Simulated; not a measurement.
# AlLiSi, PBE: a self-consistent calculation at fixed positions

Program: an electronic-structure code (development build), plane waves with its own PAW datasets. The cell matches entry 8103924 of the Crystallography Open Database, at 0.996 times its volume per atom.

## Input

Lengths are in Å, energies in eV and positions fractional. Keys for the starting density, mixing and convergence are left out.

```yaml
crystal:
  lattice:
    - [0.0, 2.961852, 2.961852]
    - [2.961852, 0.0, 2.961852]
    - [2.961852, 2.961852, 0.0]
  atoms:
    - { symbol: Al, position: [0.0, 0.0, 0.0] }
    - { symbol: Li, position: [0.5, 0.5, 0.5] }
    - { symbol: Si, position: [0.25, 0.25, 0.25] }
kpoints:
  mp_grid: { grid: [5, 5, 5], shift: [0.0, 0.0, 0.0] }
magnetization:
  spin_polarized: false
scf:
  occupations: { method: fermi_dirac }
  lower_state_search: "off"
hamiltonian:
  pseudopotentials: { kind: paw }
  xc: pbe
basis:
  ecutwfc: 420
```

## Result

- Free energy: -1378.6174 eV per cell, -459.5391 eV per atom (its zero depends on the PAW datasets)
- Energy extrapolated to zero smearing: -1378.6140 eV per cell
- Valence electrons: 10
- k-points at the start of the run: 10
- Spin: not polarised

Electrons near each atom are the smooth valence density's integral over a sphere (radii in Å: Al 1.40, Li 1.40, Si 1.40). The spheres may overlap, only waves up to 11 Å⁻¹ are summed, and the values aren't ionic charges.

| Atom | Electrons |
|---|---|
| Al 1 | 2.09 |
| Li 2 | 2.92 |
| Si 3 | 3.46 |

Long-wave Fourier components of the smooth valence density, as its integral over the cell times exp(-iG·r), in electrons:

| h k l | d, Å | Re | Im |
|---|---|---|---|
| 0 0 1 | 3.420 | -1.20 | -1.57 |
| 0 1 0 | 3.420 | -1.20 | -1.57 |
| 1 0 0 | 3.420 | -1.20 | -1.57 |
| 1 1 1 | 3.420 | -1.20 | 1.57 |
| 0 1 1 | 2.962 | 1.22 | 0.00 |
| 1 0 1 | 2.962 | 1.22 | 0.00 |
| 1 1 0 | 2.962 | 1.22 | 0.00 |
| 0 1 -1 | 2.094 | 1.50 | 0.00 |
| 1 0 -1 | 2.094 | 1.50 | 0.00 |
| 1 1 2 | 2.094 | 1.50 | 0.00 |
| 1 2 1 | 2.094 | 1.50 | 0.00 |
| 1 -1 0 | 2.094 | 1.50 | 0.00 |
| 2 1 1 | 2.094 | 1.50 | 0.00 |
| 0 1 2 | 1.786 | -1.58 | -0.20 |

This state isn't known to be the ground state.
